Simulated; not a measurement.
# B4Bi4Ca2, r2SCAN: a self-consistent calculation at fixed positions

Program: an electronic-structure code (development build), plane waves with its own PAW datasets. The cell is a known structure type with other elements put in, at an estimated volume. It was generated, and needn't be a real material.

## Input

Lengths are in Å, energies in eV and positions fractional. Keys for the starting density, mixing and convergence are left out.

```yaml
crystal:
  lattice:
    - [0.0, 5.391653, 3.423004]
    - [0.0, -5.391653, 3.423004]
    - [6.247841, 0.0, -3.423004]
  atoms:
    - { symbol: B, position: [0.3202, 0.6798, 0.0] }
    - { symbol: B, position: [0.6798, 0.3202, 0.0] }
    - { symbol: B, position: [0.4298, 0.5702, 0.5] }
    - { symbol: B, position: [0.0702, 0.9298, 0.5] }
    - { symbol: Bi, position: [0.371, 0.371, 0.742] }
    - { symbol: Bi, position: [0.629, 0.629, 0.258] }
    - { symbol: Bi, position: [0.379, 0.879, 0.758] }
    - { symbol: Bi, position: [0.121, 0.621, 0.242] }
    - { symbol: Ca, position: [0.0, 0.0, 0.0] }
    - { symbol: Ca, position: [0.75, 0.25, 0.5] }
kpoints:
  mp_grid: { grid: [4, 4, 3], shift: [0.0, 0.0, 0.5] }
magnetization:
  spin_polarized: false
scf:
  occupations: { method: fermi_dirac, width: 0.0853 }
  lower_state_search: "off"
hamiltonian:
  pseudopotentials: { kind: paw }
  xc: r2scan
basis:
  ecutwfc: 500
```

## Result

- Free energy: -53903.9199 eV per cell, -5390.3920 eV per atom (its zero depends on the PAW datasets)
- Energy extrapolated to zero smearing: -53903.8582 eV per cell
- Valence electrons: 92
- k-points at the start of the run: 17
- Spin: not polarised

Electrons near each atom are the smooth valence density's integral over a sphere (radii in Å: B 1.15, Bi 1.40, Ca 1.40). The spheres may overlap, only waves up to 11 Å⁻¹ are summed, and the values aren't ionic charges.

| Atom | Electrons |
|---|---|
| B 1 | 2.54 |
| B 2 | 2.54 |
| B 3 | 2.54 |
| B 4 | 2.54 |
| Bi 5 | 13.01 |
| Bi 6 | 13.01 |
| Bi 7 | 13.01 |
| Bi 8 | 13.01 |
| Ca 9 | 8.27 |
| Ca 10 | 8.27 |

Long-wave Fourier components of the smooth valence density, as its integral over the cell times exp(-iG·r), in electrons:

| h k l | d, Å | Re | Im |
|---|---|---|---|
| 0 1 0 | 5.246 | -10.6 | 10.6 |
| 0 1 -1 | 5.246 | -10.6 | -10.6 |
| 1 0 0 | 5.246 | -10.6 | -10.6 |
| 1 0 -1 | 5.246 | -10.6 | 10.6 |
| 1 -1 1 | 4.082 | 6.27 | 0.00 |
| 1 -1 -1 | 4.082 | 6.27 | 0.00 |
| 0 1 1 | 3.379 | 18.0 | 18.0 |
| 0 1 -2 | 3.379 | 18.0 | -18.0 |
| 1 0 1 | 3.379 | 18.0 | -18.0 |
| 1 0 -2 | 3.379 | 18.0 | 18.0 |
| 0 0 2 | 3.124 | -15.5 | 0.00 |
| 1 -2 0 | 3.084 | -2.78 | 2.78 |
| 1 -2 1 | 3.084 | -2.80 | -2.80 |
| 2 -1 0 | 3.084 | -2.78 | 2.78 |

This state isn't known to be the ground state.
